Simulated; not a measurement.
# La2Mg3, r2SCAN0: a self-consistent calculation at fixed positions

Program: an electronic-structure code (development build), plane waves with its own PAW datasets. The cell is a crystal's, with a point defect. It was generated, and needn't be a real material.

## Input

Lengths are in Å, energies in eV and positions fractional. Keys for the starting density, mixing and convergence are left out.

```yaml
crystal:
  lattice:
    - [0.018619, 4.493045, 4.389727]
    - [4.348278, -0.275759, 4.684105]
    - [4.02761, 4.466755, 0.044909]
  atoms:
    - { symbol: La, position: [0.128135, 0.119271, 0.120708] }
    - { symbol: La, position: [0.882615, 0.861858, 0.86351] }
    - { symbol: Mg, position: [0.511607, 0.48341, 0.491832] }
    - { symbol: Mg, position: [0.024045, 0.518574, 0.491001] }
    - { symbol: Mg, position: [0.490207, 0.504396, 0.008737] }
kpoints:
  mp_grid: { grid: [2, 2, 2], shift: [0, 0, 0] }
magnetization:
  spin_polarized: false
scf:
  occupations: { method: fermi_dirac }
hamiltonian:
  pseudopotentials: { kind: paw }
  xc: r2scan0
basis:
  ecutwfc: 500
```

## Result

The hybrid ran on the mesh above. Its free energy and density were then corrected to a 4×4×4 mesh, by adding the change that an r2SCAN run showed between the two meshes.

- Free energy: -18306.8119 eV per cell, -3661.3624 eV per atom (its zero depends on the PAW datasets)
- Valence electrons: 52
- k-points at the start of the run: 8
- Spin: not polarised

Electrons near each atom are the smooth valence density's integral over a sphere (radii in Å: La 1.40, Mg 1.40). The spheres may overlap, only waves up to 11 Å⁻¹ are summed, and the values aren't ionic charges.

| Atom | Electrons |
|---|---|
| La 1 | 8.08 |
| La 2 | 8.08 |
| Mg 3 | 8.86 |
| Mg 4 | 8.88 |
| Mg 5 | 8.87 |

Long-wave Fourier components of the smooth valence density, as its integral over the cell times exp(-iG·r), in electrons:

| h k l | d, Å | Re | Im |
|---|---|---|---|
| 0 1 0 | 5.454 | -15.7 | 0.99 |
| 1 1 1 | 5.032 | -2.05 | -3.51 |
| 1 0 0 | 4.995 | 1.61 | -1.55 |
| 0 0 1 | 4.934 | 1.21 | -0.91 |
| 1 0 1 | 4.605 | -8.34 | 0.55 |
| 1 1 0 | 4.500 | 8.42 | 2.76 |
| 0 1 1 | 4.163 | 7.33 | 1.34 |
| 0 1 -1 | 3.303 | 16.0 | -0.98 |
| 1 -1 0 | 3.194 | 15.3 | -1.17 |
| 1 2 1 | 3.177 | -15.1 | 2.94 |
| 2 1 1 | 3.140 | -1.69 | -3.15 |
| 1 1 2 | 2.992 | -0.70 | 0.53 |
| 1 0 -1 | 2.947 | 0.67 | -0.88 |
| 1 -1 1 | 2.862 | 12.2 | 1.02 |

This state isn't known to be the ground state.
